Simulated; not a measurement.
# Ti2O2Cl2, PBE +U with spin-orbit coupling: a self-consistent calculation at fixed positions

Program: an electronic-structure code (development build), plane waves with its own PAW datasets. The cell is a known structure type with other elements put in, then strained and with its atoms displaced. It was generated, and needn't be a real material.

## Input

Lengths are in Å, energies in eV and positions fractional. Keys for the starting density, mixing and convergence are left out.

```yaml
crystal:
  lattice:
    - [3.684333, 0.022173, 0.042803]
    - [0.020417, 3.364388, -0.0034]
    - [0.096399, -0.008317, 8.200907]
  atoms:
    - { symbol: Ti, position: [0.218175, 0.74551, 0.097002], spin: 1, spin_axis: [0.01175, -0.00101, 0.99993] }
    - { symbol: Ti, position: [0.778269, 0.210228, 0.887106], spin: 1, spin_axis: [0.01175, -0.00101, 0.99993] }
    - { symbol: O, position: [0.225868, 0.270869, 0.939603] }
    - { symbol: O, position: [0.738756, 0.796648, 0.055976] }
    - { symbol: Cl, position: [0.258238, 0.218114, 0.313935] }
    - { symbol: Cl, position: [0.745188, 0.791424, 0.691767] }
kpoints:
  mp_grid: { grid: [5, 5, 3], shift: [0.0, 0.0, 0.0] }
magnetization:
  noncollinear: true
  spin_orbit: true
scf:
  occupations: { method: fermi_dirac }
hamiltonian:
  pseudopotentials: { kind: paw_fr }
  xc: pbe
  hubbard:
    sites: [{ species: Ti, l: d, u_eff: 2.26 }]
    projectors: all-electron-ortho-atomic
basis:
  ecutwfc: 420
```

## Result

- Free energy: -8297.7951 eV per cell, -1382.9658 eV per atom (its zero depends on the PAW datasets)
- Energy extrapolated to zero smearing: -8297.7947 eV per cell
- Valence electrons: 50
- k-points at the start of the run: 75
- Spin: spinor wavefunctions
- Total spin moment of the cell: about (0.0, 0.1, 0.0) μB

Electrons near each atom are the smooth valence density's integral over a sphere (radii in Å: Ti 1.40, O 0.95, Cl 1.28). The spheres may overlap, only waves up to 11 Å⁻¹ are summed, and the values aren't ionic charges. The spin moments are the program's own, under a smooth weight round each atom that overlaps its neighbours', so an atom can show some of a neighbour's spin and they needn't add up to the total.

| Atom | Electrons | Spin moment (x, y, z), μB |
|---|---|---|
| Ti 1 | 11.70 | 0.68, -0.08, -0.33 |
| Ti 2 | 12.10 | -0.65, 0.17, 0.34 |
| O 3 | 5.90 | 0.03, 0.00, -0.01 |
| O 4 | 5.88 | -0.03, 0.01, 0.02 |
| Cl 5 | 6.27 | 0.02, 0.00, -0.01 |
| Cl 6 | 6.37 | -0.04, 0.01, 0.02 |

Eigenvalues of the Hubbard occupation matrices (spin and orbital together):

- Ti 1 3d: 0.07 0.12 0.13 0.14 0.14 0.19 0.20 0.24 0.26 0.97
- Ti 2 3d: 0.08 0.13 0.14 0.15 0.16 0.21 0.23 0.24 0.27 0.96

Long-wave Fourier components of the smooth valence density, as its integral over the cell times exp(-iG·r), in electrons:

| h k l | d, Å | Re | Im |
|---|---|---|---|
| 0 0 1 | 8.199 | 23.3 | 1.07 |
| 0 0 2 | 4.100 | 5.04 | 0.99 |
| 1 0 0 | 3.683 | 3.22 | 0.12 |
| 1 0 1 | 3.390 | -10.8 | 0.30 |
| 0 1 0 | 3.364 | 4.42 | 0.00 |
| 1 0 -1 | 3.331 | 16.3 | -0.70 |
| 0 1 -1 | 3.115 | -4.08 | -0.18 |
| 0 1 1 | 3.110 | 6.72 | 1.52 |
| 1 0 2 | 2.772 | -2.00 | -0.74 |
| 0 0 3 | 2.733 | 4.12 | -0.90 |
| 1 0 -2 | 2.709 | 4.17 | -1.77 |
| 0 1 -2 | 2.603 | -21.5 | 0.71 |
| 0 1 2 | 2.598 | 20.8 | 1.71 |
| 1 1 0 | 2.499 | -0.52 | 2.89 |

This state isn't known to be the ground state.
